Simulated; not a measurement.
# Na2Au2O4P, PBE: a self-consistent calculation at fixed positions

Program: an electronic-structure code (development build), plane waves with its own PAW datasets. The cell is a crystal's, with a point defect. It was generated, and needn't be a real material.

## Input

Lengths are in Å, energies in eV and positions fractional. Keys for the starting density, mixing and convergence are left out.

```yaml
crystal:
  lattice:
    - [4.386328, -0.103723, -0.09175]
    - [2.344571, -6.042888, 0.023804]
    - [0.133894, 0.06966, -5.686072]
  atoms:
    - { symbol: Na, position: [0.320131, 0.369313, 0.782033] }
    - { symbol: Na, position: [0.747511, 0.599273, 0.196068] }
    - { symbol: Au, position: [0.071802, 0.977721, 0.772906] }
    - { symbol: Au, position: [0.01912, 0.976528, 0.264677] }
    - { symbol: O, position: [0.143337, 0.807121, 0.984558] }
    - { symbol: O, position: [0.806261, 0.249952, 0.47962] }
    - { symbol: O, position: [0.844144, 0.244867, 0.037047] }
    - { symbol: O, position: [0.125458, 0.719454, 0.496777] }
    - { symbol: P, position: [0.624782, 0.702433, 0.671657] }
kpoints:
  mp_grid: { grid: [5, 3, 3], shift: [0.5, 0.0, 0.0] }
magnetization:
  spin_polarized: false
scf:
  occupations: { method: gaussian, width: 0.1276 }
  lower_state_search: "off"
hamiltonian:
  pseudopotentials: { kind: paw }
  xc: pbe
total_charge: -2
basis:
  ecutwfc: 420
```

## Result

- Free energy: -32268.9725 eV per cell, -3585.4414 eV per atom (its zero depends on the PAW datasets)
- Energy extrapolated to zero smearing: -32268.9496 eV per cell
- Valence electrons: 87
- k-points at the start of the run: 23
- Spin: not polarised

Electrons near each atom are the smooth valence density's integral over a sphere (radii in Å: Na 1.40, Au 1.40, O 0.95, P 1.39). The spheres may overlap, only waves up to 11 Å⁻¹ are summed, and the values aren't ionic charges.

| Atom | Electrons |
|---|---|
| Na 1 | 8.29 |
| Na 2 | 8.39 |
| Au 3 | 19.13 |
| Au 4 | 18.51 |
| O 5 | 6.25 |
| O 6 | 5.57 |
| O 7 | 5.61 |
| O 8 | 5.59 |
| P 9 | 4.45 |

Long-wave Fourier components of the smooth valence density, as its integral over the cell times exp(-iG·r), in electrons:

| h k l | d, Å | Re | Im |
|---|---|---|---|
| 0 1 0 | 5.984 | 20.6 | 6.76 |
| 0 0 1 | 5.681 | 3.02 | 2.03 |
| 1 1 0 | 4.180 | 37.1 | -4.80 |
| 0 1 -1 | 4.173 | -3.70 | -1.15 |
| 0 1 1 | 4.069 | 5.86 | -0.97 |
| 1 0 0 | 4.048 | 33.0 | -3.43 |
| 1 1 1 | 3.423 | -5.90 | -5.26 |
| 1 0 1 | 3.378 | 18.2 | -7.32 |
| 1 1 -1 | 3.313 | 7.12 | -2.06 |
| 1 0 -1 | 3.220 | -15.6 | 4.73 |
| 1 2 0 | 3.025 | 29.4 | -2.43 |
| 0 2 0 | 2.992 | 6.03 | 6.93 |
| 1 -1 0 | 2.879 | 18.1 | -13.9 |
| 0 0 2 | 2.840 | -16.8 | 2.72 |

This state isn't known to be the ground state.
